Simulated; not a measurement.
# S2, PBE: a self-consistent calculation at fixed positions

Program: an electronic-structure code (development build), plane waves with its own PAW datasets. The system is an isolated atom, molecule or cluster in a periodic box.

## Input

Lengths are in Å, energies in eV and positions fractional. Keys for the starting density, mixing and convergence are left out.

```yaml
crystal:
  lattice:
    - [10.716818, 0.0, 0.0]
    - [0.0, 9.073332, 0.0]
    - [0.0, 0.0, 9.565512]
  atoms:
    - { symbol: S, position: [0.661239, 0.355594, 0.099361] }
    - { symbol: S, position: [0.486766, 0.330054, 0.944132] }
kpoints:
  mp_grid: { grid: [1, 1, 1], shift: [0.0, 0.0, 0.0] }
magnetization:
  spin_polarized: false
scf:
  occupations: { method: fermi_dirac }
  lower_state_search: "off"
hamiltonian:
  pseudopotentials: { kind: paw }
  xc: pbe
basis:
  ecutwfc: 420
```

## Result

- Free energy: -1800.9767 eV per cell, -900.4884 eV per atom (its zero depends on the PAW datasets)
- Energy extrapolated to zero smearing: -1800.8381 eV per cell
- Valence electrons: 12
- k-points at the start of the run: 1
- Spin: not polarised

Electrons near each atom are the smooth valence density's integral over a sphere (radii in Å: S 1.32). The spheres may overlap, only waves up to 11 Å⁻¹ are summed, and the values aren't ionic charges.

| Atom | Electrons |
|---|---|
| S 1 | 4.81 |
| S 2 | 4.81 |

Long-wave Fourier components of the smooth valence density, as its integral over the cell times exp(-iG·r), in electrons:

| h k l | d, Å | Re | Im |
|---|---|---|---|
| 1 0 0 | 10.717 | -8.57 | 4.30 |
| 0 0 1 | 9.566 | 9.63 | -1.32 |
| 0 1 0 | 9.073 | -5.94 | -9.01 |
| 1 0 1 | 7.136 | -4.41 | 3.02 |
| 1 0 -1 | 7.136 | -9.61 | 3.27 |
| 1 1 0 | 6.925 | 7.13 | 4.10 |
| 1 -1 0 | 6.925 | 1.07 | -8.97 |
| 0 1 1 | 6.583 | -5.54 | -6.31 |
| 0 1 -1 | 6.583 | -3.93 | -8.22 |
| 1 1 1 | 5.609 | 3.88 | 1.58 |
| 1 1 -1 | 5.609 | 7.20 | 5.58 |
| 1 -1 1 | 5.609 | -0.10 | -5.44 |
| 1 -1 -1 | 5.609 | 2.32 | -8.90 |
| 2 0 0 | 5.358 | 2.54 | -3.40 |

This state isn't known to be the ground state.
